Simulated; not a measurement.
# Y3Ga3Mg3, r2SCANh: a self-consistent calculation at fixed positions

Program: an electronic-structure code (development build), plane waves with its own PAW datasets. The cell is strained, with displaced atoms. It was generated, and needn't be a real material.

## Input

Lengths are in Å, energies in eV and positions fractional. Keys for the starting density, mixing and convergence are left out.

```yaml
crystal:
  lattice:
    - [3.692631, 6.573626, -0.035942]
    - [-3.658399, 6.553862, -0.122366]
    - [0.052558, -0.055584, 4.455107]
  atoms:
    - { symbol: "Y", position: [0.568183, 0.421658, 0.4873] }
    - { symbol: "Y", position: [0.430243, 0.977035, 0.520686] }
    - { symbol: "Y", position: [0.992192, 0.561058, 0.512923] }
    - { symbol: Ga, position: [0.336024, 0.330205, 0.977673] }
    - { symbol: Ga, position: [0.6429, 0.672692, 0.01996] }
    - { symbol: Ga, position: [0.000153, 0.006307, 0.490678] }
    - { symbol: Mg, position: [0.258554, 0.750918, 0.008333] }
    - { symbol: Mg, position: [0.760701, 0.988093, 0.986036] }
    - { symbol: Mg, position: [0.010782, 0.256134, 0.996488] }
kpoints:
  mp_grid: { grid: [2, 2, 2], shift: [0, 0, 0] }
magnetization:
  spin_polarized: false
scf:
  occupations: { method: fermi_dirac, width: 0.0504 }
hamiltonian:
  pseudopotentials: { kind: paw }
  xc: r2scanh
basis:
  ecutwfc: 500
```

## Result

The hybrid ran on the mesh above. Its free energy and density were then corrected to a 3×3×4 mesh, by adding the change that an r2SCAN run showed between the two meshes.

- Free energy: -28731.6885 eV per cell, -3192.4098 eV per atom (its zero depends on the PAW datasets)
- Valence electrons: 102
- k-points at the start of the run: 8
- Spin: not polarised

Electrons near each atom are the smooth valence density's integral over a sphere (radii in Å: Y 1.40, Ga 1.40, Mg 1.40). The spheres may overlap, only waves up to 11 Å⁻¹ are summed, and the values aren't ionic charges.

| Atom | Electrons |
|---|---|
| Y 1 | 8.78 |
| Y 2 | 8.77 |
| Y 3 | 8.74 |
| Ga 4 | 12.09 |
| Ga 5 | 12.15 |
| Ga 6 | 12.00 |
| Mg 7 | 8.99 |
| Mg 8 | 8.88 |
| Mg 9 | 8.94 |

Long-wave Fourier components of the smooth valence density, as the integral over the cell of the density times exp(-iG·r), in electrons:

| h k l | d, Å | Re | Im |
|---|---|---|---|
| 1 1 0 | 6.562 | 2.04 | -3.06 |
| 1 0 0 | 6.428 | 0.07 | -1.18 |
| 0 1 0 | 6.397 | 1.89 | 0.72 |
| 0 0 1 | 4.453 | 13.4 | 0.99 |
| 2 1 0 | 3.769 | 11.5 | -3.16 |
| 1 2 0 | 3.750 | 17.4 | 4.83 |
| 1 1 -1 | 3.728 | -4.81 | 3.40 |
| 0 1 -1 | 3.712 | -9.38 | 0.04 |
| 1 0 1 | 3.675 | -6.87 | -1.61 |
| 1 -1 0 | 3.675 | 15.9 | 8.08 |
| 1 0 -1 | 3.646 | -10.2 | -1.48 |
| 1 1 1 | 3.643 | -10.0 | -2.47 |
| 0 1 1 | 3.600 | -4.66 | 1.56 |
| 2 2 0 | 3.281 | 3.36 | 0.95 |

This state isn't known to be the ground state.
